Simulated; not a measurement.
# Sr2O3Mn, a composed functional: a self-consistent calculation at fixed positions

Program: an electronic-structure code (development build), plane waves with its own PAW datasets. The cell is a known structure type with other elements put in, at an estimated volume. It was generated, and needn't be a real material.

## Input

Lengths are in Å, energies in eV and positions fractional. Keys for the starting density, mixing and convergence are left out.

```yaml
crystal:
  lattice:
    - [2.492638, 2.553817, 0.0]
    - [2.492638, -2.553817, 0.0]
    - [1.577501, 0.0, -11.153904]
  atoms:
    - { symbol: Sr, position: [0.433, 0.433, 0.728] }
    - { symbol: Sr, position: [0.567, 0.567, 0.272] }
    - { symbol: O, position: [0.0, 0.0, 0.657] }
    - { symbol: O, position: [0.0, 0.0, 0.343] }
    - { symbol: Mn, position: [0.0, 0.0, 0.5], spin: 4.5 }
    - { symbol: O, position: [0.5, 0.5, 0.5] }
kpoints:
  mp_grid: { grid: [3, 3, 1], shift: [0, 0, 0] }
magnetization:
  spin_polarized: true
scf:
  occupations: { method: fermi_dirac }
hamiltonian:
  pseudopotentials: { kind: paw }
  xc: { preset: r2scan0, exx: 0.272 }
basis:
  ecutwfc: 500
```

## Result

The hybrid ran on the mesh above. Its free energy and density were then corrected to a 5×5×2 mesh, by adding the change that an r2SCAN run showed between the two meshes.

- Free energy: -12721.4772 eV per cell, -2120.2462 eV per atom (its zero depends on the PAW datasets)
- Valence electrons: 53
- k-points at the start of the run: 4
- Spin: collinear
- Total spin moment of the cell: about 4.5 μB

Electrons near each atom are the smooth valence density's integral over a sphere (radii in Å: Sr 1.40, O 0.95, Mn 1.40). The spheres may overlap, only waves up to 11 Å⁻¹ are summed, and the values aren't ionic charges. The spin moments are the program's own, from other spheres that don't overlap.

| Atom | Electrons | Spin moment, μB |
|---|---|---|
| Sr 1 | 8.03 | 0.01 |
| Sr 2 | 8.03 | 0.01 |
| O 3 | 5.79 | 0.01 |
| O 4 | 5.79 | 0.01 |
| Mn 5 | 14.89 | 3.41 |
| O 6 | 5.58 | -0.04 |

Long-wave Fourier components of the smooth valence density, as its integral over the cell times exp(-iG·r), in electrons:

| h k l | d, Å | Re | Im |
|---|---|---|---|
| 0 0 1 | 11.154 | -29.6 | 0.00 |
| 0 0 3 | 3.718 | -1.32 | 0.00 |
| 0 1 0 | 3.550 | 6.19 | 0.00 |
| 1 0 0 | 3.550 | 6.19 | 0.00 |
| 0 1 1 | 3.485 | -5.79 | 0.00 |
| 1 0 1 | 3.485 | -5.79 | 0.00 |
| 0 1 -1 | 3.288 | -14.1 | 0.00 |
| 1 0 -1 | 3.288 | -14.1 | 0.00 |
| 0 1 2 | 3.141 | 9.45 | 0.00 |
| 1 0 2 | 3.141 | 9.45 | 0.00 |
| 0 1 -2 | 2.866 | 10.7 | 0.00 |
| 1 0 -2 | 2.866 | 10.7 | 0.00 |
| 0 0 4 | 2.788 | 15.5 | 0.00 |
| 0 1 3 | 2.707 | -2.95 | 0.00 |

This state isn't known to be the ground state.
